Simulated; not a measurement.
# HPbSrSi, r2SCAN: a self-consistent calculation at fixed positions

Program: an electronic-structure code (development build), plane waves with its own PAW datasets. The cell is a known structure type with other elements put in, then strained and with its atoms displaced. It was generated, and needn't be a real material.

## Input

Lengths are in Å, energies in eV and positions fractional. Keys for the starting density, mixing and convergence are left out.

```yaml
crystal:
  lattice:
    - [2.251302, 3.86966, 0.002126]
    - [-2.202718, 3.84161, 0.03861]
    - [-0.043098, 0.027782, 5.21805]
  atoms:
    - { symbol: H, position: [0.667867, 0.667083, 0.892615] }
    - { symbol: Pb, position: [0.305136, 0.313243, 0.427481] }
    - { symbol: Sr, position: [0.006669, 0.043999, 0.992328] }
    - { symbol: Si, position: [0.710069, 0.641715, 0.568526] }
kpoints:
  mp_grid: { grid: [5, 5, 4], shift: [0.0, 0.5, 0.0] }
magnetization:
  spin_polarized: false
scf:
  occupations: { method: fermi_dirac, width: 0.0324 }
  lower_state_search: "off"
hamiltonian:
  pseudopotentials: { kind: paw }
  xc: r2scan
basis:
  ecutwfc: 500
```

## Result

- Free energy: -16131.1191 eV per cell, -4032.7798 eV per atom (its zero depends on the PAW datasets)
- Energy extrapolated to zero smearing: -16131.1164 eV per cell
- Valence electrons: 29
- k-points at the start of the run: 51
- Spin: not polarised

Electrons near each atom are the smooth valence density's integral over a sphere (radii in Å: H 0.66, Pb 1.40, Sr 1.40, Si 1.40). The spheres may overlap, only waves up to 11 Å⁻¹ are summed, and the values aren't ionic charges.

| Atom | Electrons |
|---|---|
| H 1 | 0.67 |
| Pb 2 | 12.30 |
| Sr 3 | 8.02 |
| Si 4 | 3.40 |

Long-wave Fourier components of the smooth valence density, as its integral over the cell times exp(-iG·r), in electrons:

| h k l | d, Å | Re | Im |
|---|---|---|---|
| 0 0 1 | 5.217 | -4.49 | -2.90 |
| 1 0 0 | 3.878 | 1.87 | -6.61 |
| 1 1 0 | 3.855 | -2.84 | 2.33 |
| 0 1 0 | 3.835 | 0.41 | -8.15 |
| 1 0 -1 | 3.126 | 11.3 | 4.74 |
| 0 1 1 | 3.119 | 3.83 | 5.85 |
| 1 1 1 | 3.117 | 13.2 | -3.60 |
| 1 0 1 | 3.099 | 3.01 | 6.90 |
| 1 1 -1 | 3.085 | 6.75 | -8.11 |
| 0 1 -1 | 3.062 | 11.3 | 3.72 |
| 0 0 2 | 2.609 | 8.22 | 5.45 |
| 2 1 0 | 2.238 | 8.11 | 1.22 |
| 1 -1 0 | 2.227 | 8.66 | 0.84 |
| 1 2 0 | 2.214 | 7.66 | 0.48 |

This state isn't known to be the ground state.
